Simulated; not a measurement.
# Pt6Al2P2, r2SCAN: a self-consistent calculation at fixed positions

Program: an electronic-structure code (development build), plane waves with its own PAW datasets. The cell is a known structure type with other elements put in, at an estimated volume. It was generated, and needn't be a real material.

## Input

Lengths are in Å, energies in eV and positions fractional. Keys for the starting density, mixing and convergence are left out.

```yaml
crystal:
  lattice:
    - [5.268742, 0.0, 0.0]
    - [0.0, 5.268742, 0.0]
    - [0.0, 0.0, 4.971889]
  atoms:
    - { symbol: Pt, position: [0.0, 0.5, 0.1451] }
    - { symbol: Pt, position: [0.5, 0.0, 0.8549] }
    - { symbol: Pt, position: [0.25, 0.25, 0.5] }
    - { symbol: Pt, position: [0.25, 0.75, 0.5] }
    - { symbol: Pt, position: [0.75, 0.75, 0.5] }
    - { symbol: Pt, position: [0.75, 0.25, 0.5] }
    - { symbol: Al, position: [0.0, 0.0, 0.0] }
    - { symbol: Al, position: [0.5, 0.5, 0.0] }
    - { symbol: P, position: [0.0, 0.5, 0.7211] }
    - { symbol: P, position: [0.5, 0.0, 0.2789] }
kpoints:
  mp_grid: { grid: [4, 4, 4], shift: [0.5, 0.5, 0.0] }
magnetization:
  spin_polarized: false
scf:
  occupations: { method: fermi_dirac }
  lower_state_search: "off"
hamiltonian:
  pseudopotentials: { kind: paw }
  xc: r2scan
basis:
  ecutwfc: 500
```

## Result

- Free energy: -77818.3538 eV per cell, -7781.8354 eV per atom (its zero depends on the PAW datasets)
- Energy extrapolated to zero smearing: -77818.2611 eV per cell
- Valence electrons: 124
- k-points at the start of the run: 9
- Spin: not polarised

Electrons near each atom are the smooth valence density's integral over a sphere (radii in Å: Pt 1.40, Al 1.40, P 1.39). The spheres may overlap, only waves up to 11 Å⁻¹ are summed, and the values aren't ionic charges.

| Atom | Electrons |
|---|---|
| Pt 1 | 17.72 |
| Pt 2 | 17.72 |
| Pt 3 | 17.86 |
| Pt 4 | 17.86 |
| Pt 5 | 17.86 |
| Pt 6 | 17.86 |
| Al 7 | 1.93 |
| Al 8 | 1.93 |
| P 9 | 6.82 |
| P 10 | 6.82 |

Long-wave Fourier components of the smooth valence density, as its integral over the cell times exp(-iG·r), in electrons:

| h k l | d, Å | Re | Im |
|---|---|---|---|
| 0 0 1 | 4.972 | -38.9 | 0.00 |
| 1 1 0 | 3.726 | -28.9 | 0.00 |
| 1 -1 0 | 3.726 | -28.9 | 0.00 |
| 0 1 1 | 3.616 | 0.00 | 15.1 |
| 0 1 -1 | 3.616 | 0.00 | -15.1 |
| 1 0 1 | 3.616 | 0.00 | -15.1 |
| 1 0 -1 | 3.616 | 0.00 | 15.1 |
| 1 1 1 | 2.981 | -12.0 | 0.00 |
| 1 1 -1 | 2.981 | -12.0 | 0.00 |
| 1 -1 1 | 2.981 | -12.0 | 0.00 |
| 1 -1 -1 | 2.981 | -12.0 | 0.00 |
| 0 2 0 | 2.634 | -16.3 | 0.00 |
| 2 0 0 | 2.634 | -16.3 | 0.00 |
| 0 0 2 | 2.486 | 29.4 | 0.00 |

This state isn't known to be the ground state.
